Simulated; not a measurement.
# Ti10Bi4Fe2, PBE: a self-consistent calculation at fixed positions

Program: an electronic-structure code (development build), plane waves with its own PAW datasets. The cell is a known structure type with other elements put in, then strained and with its atoms displaced. It was generated, and needn't be a real material.

## Input

Lengths are in Å, energies in eV and positions fractional. Keys for the starting density, mixing and convergence are left out.

```yaml
crystal:
  lattice:
    - [-0.091581, -0.161136, 5.438454]
    - [5.372725, -5.595936, 2.788889]
    - [5.214637, 5.346267, -2.972335]
  atoms:
    - { symbol: Ti, position: [0.730931, 0.503159, 0.492932] }
    - { symbol: Ti, position: [0.286915, 0.481711, 0.492] }
    - { symbol: Bi, position: [0.649137, 0.524045, 0.836228] }
    - { symbol: Bi, position: [0.173247, 0.182469, 0.492694] }
    - { symbol: Bi, position: [0.350095, 0.493038, 0.195083] }
    - { symbol: Bi, position: [0.883832, 0.816068, 0.522522] }
    - { symbol: Ti, position: [0.207886, 0.837073, 0.279119] }
    - { symbol: Ti, position: [0.047559, 0.753091, 0.873354] }
    - { symbol: Ti, position: [0.742388, 0.12975, 0.696076] }
    - { symbol: Ti, position: [0.908869, 0.305949, 0.173893] }
    - { symbol: Ti, position: [0.292577, 0.301736, 0.847335] }
    - { symbol: Ti, position: [0.414015, 0.859358, 0.69148] }
    - { symbol: Ti, position: [0.726615, 0.690095, 0.151661] }
    - { symbol: Ti, position: [0.589258, 0.162573, 0.309332] }
    - { symbol: Fe, position: [0.172298, 0.035379, 0.985434] }
    - { symbol: Fe, position: [0.731841, 0.992426, 0.992225] }
kpoints:
  mp_grid: { grid: [4, 3, 3], shift: [0.5, 0.5, 0.5] }
magnetization:
  spin_polarized: false
scf:
  occupations: { method: fermi_dirac }
  lower_state_search: "off"
hamiltonian:
  pseudopotentials: { kind: paw }
  xc: pbe
basis:
  ecutwfc: 420
```

## Result

- Free energy: -83541.7778 eV per cell, -5221.3611 eV per atom (its zero depends on the PAW datasets)
- Energy extrapolated to zero smearing: -83541.3882 eV per cell
- Valence electrons: 212
- k-points at the start of the run: 18
- Spin: not polarised

Electrons near each atom are the smooth valence density's integral over a sphere (radii in Å: Ti 1.40, Bi 1.40, Fe 1.40). The spheres may overlap, only waves up to 11 Å⁻¹ are summed, and the values aren't ionic charges.

| Atom | Electrons |
|---|---|
| Ti 1 | 11.12 |
| Ti 2 | 11.17 |
| Bi 3 | 13.12 |
| Bi 4 | 13.24 |
| Bi 5 | 13.31 |
| Bi 6 | 13.16 |
| Ti 7 | 10.74 |
| Ti 8 | 10.88 |
| Ti 9 | 10.86 |
| Ti 10 | 10.88 |
| Ti 11 | 10.68 |
| Ti 12 | 10.79 |
| Ti 13 | 10.78 |
| Ti 14 | 10.77 |
| Fe 15 | 15.49 |
| Fe 16 | 15.58 |

Long-wave Fourier components of the smooth valence density, as its integral over the cell times exp(-iG·r), in electrons:

| h k l | d, Å | Re | Im |
|---|---|---|---|
| 0 1 0 | 7.730 | 7.10 | -1.21 |
| 0 0 1 | 7.365 | 4.92 | -1.07 |
| 0 1 -1 | 5.379 | 19.6 | -7.44 |
| 0 1 1 | 5.287 | 11.8 | 13.7 |
| 1 1 -1 | 4.969 | 3.19 | 2.21 |
| 1 0 -1 | 4.902 | 6.95 | 7.10 |
| 1 1 0 | 4.760 | 7.97 | 6.21 |
| 1 0 0 | 4.732 | 0.87 | 2.38 |
| 0 2 0 | 3.865 | 9.19 | 0.23 |
| 1 2 -1 | 3.705 | 12.8 | -2.74 |
| 1 1 -2 | 3.683 | -6.36 | -1.75 |
| 0 0 2 | 3.683 | 11.3 | 5.06 |
| 1 0 -2 | 3.641 | 9.75 | 0.12 |
| 1 -1 -1 | 3.622 | -0.33 | -3.92 |

This state isn't known to be the ground state.
